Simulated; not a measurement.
# TbO2, PBE +U with spin-orbit coupling: a self-consistent calculation at fixed positions

Program: an electronic-structure code (development build), plane waves with its own PAW datasets. The cell is a known structure type with other elements put in, at an estimated volume, with no exact symmetry. It was generated, and needn't be a real material.

## Input

Lengths are in Å, energies in eV and positions fractional. Keys for the starting density, mixing and convergence are left out.

```yaml
crystal:
  lattice:
    - [0.0, 2.58360622, 2.58360622]
    - [2.58360622, 0.0, 2.58360622]
    - [2.58360622, 2.58360622, 0.0]
  atoms:
    - { symbol: Tb, position: [0.00592354, 0.991326643, 0.995427255] }
    - { symbol: O, position: [0.246514831, 0.245756184, 0.259187446] }
    - { symbol: O, position: [0.760204122, 0.736154264, 0.756045522] }
kpoints:
  mp_grid: { grid: [6, 6, 6], shift: [0.0, 0.0, 0.0] }
magnetization:
  noncollinear: true
  spin_orbit: true
scf:
  occupations: { method: fermi_dirac }
hamiltonian:
  pseudopotentials: { kind: paw_fr }
  xc: pbe
  hubbard:
    projectors: all-electron-ortho-atomic
    sites: [{ species: Tb, l: f, u_eff: 4.86 }]
basis:
  ecutwfc: 420
```

## Result

- Free energy: -11086.5877 eV per cell, -3695.5292 eV per atom (its zero depends on the PAW datasets)
- Energy extrapolated to zero smearing: -11086.5260 eV per cell
- Valence electrons: 31
- k-points at the start of the run: 112
- Spin: spinor wavefunctions, with every site's spin moment under 0.01 μB

Electrons near each atom are the smooth valence density's integral over a sphere (radii in Å: Tb 1.40, O 0.95). The spheres may overlap, only waves up to 11 Å⁻¹ are summed, and the values aren't ionic charges.

| Atom | Electrons |
|---|---|
| Tb 1 | 17.18 |
| O 2 | 5.70 |
| O 3 | 5.70 |

Eigenvalues of the Hubbard occupation matrices (spin and orbital together):

- Tb 1 4f: 0.02 0.02 0.02 0.02 0.06 0.06 0.96 0.96 0.99 0.99 0.99 0.99 0.99 0.99

Long-wave Fourier components of the smooth valence density, as its integral over the cell times exp(-iG·r), in electrons:

| h k l | d, Å | Re | Im |
|---|---|---|---|
| 0 1 0 | 2.983 | 11.2 | 0.61 |
| 1 0 0 | 2.983 | 11.9 | -0.44 |
| 1 1 1 | 2.983 | 11.5 | 0.53 |
| 0 0 1 | 2.983 | 11.4 | 0.33 |
| 0 1 1 | 2.584 | 2.05 | 0.77 |
| 1 0 1 | 2.584 | 2.10 | 0.47 |
| 1 1 0 | 2.584 | 2.08 | -0.11 |
| 0 1 -1 | 1.827 | 11.9 | 0.73 |
| 1 0 -1 | 1.827 | 11.9 | -0.29 |
| 1 1 2 | 1.827 | 11.9 | 0.17 |
| 1 2 1 | 1.827 | 11.9 | 0.90 |
| 1 -1 0 | 1.827 | 11.8 | -1.02 |
| 2 1 1 | 1.827 | 11.9 | -0.12 |
| 0 2 1 | 1.558 | 5.18 | 0.70 |

A later search on this cell and these settings reached a state 1813 meV per atom lower, so the state above isn't the ground state. An open f shell has many self-consistent states, and a run often ends in a higher one.
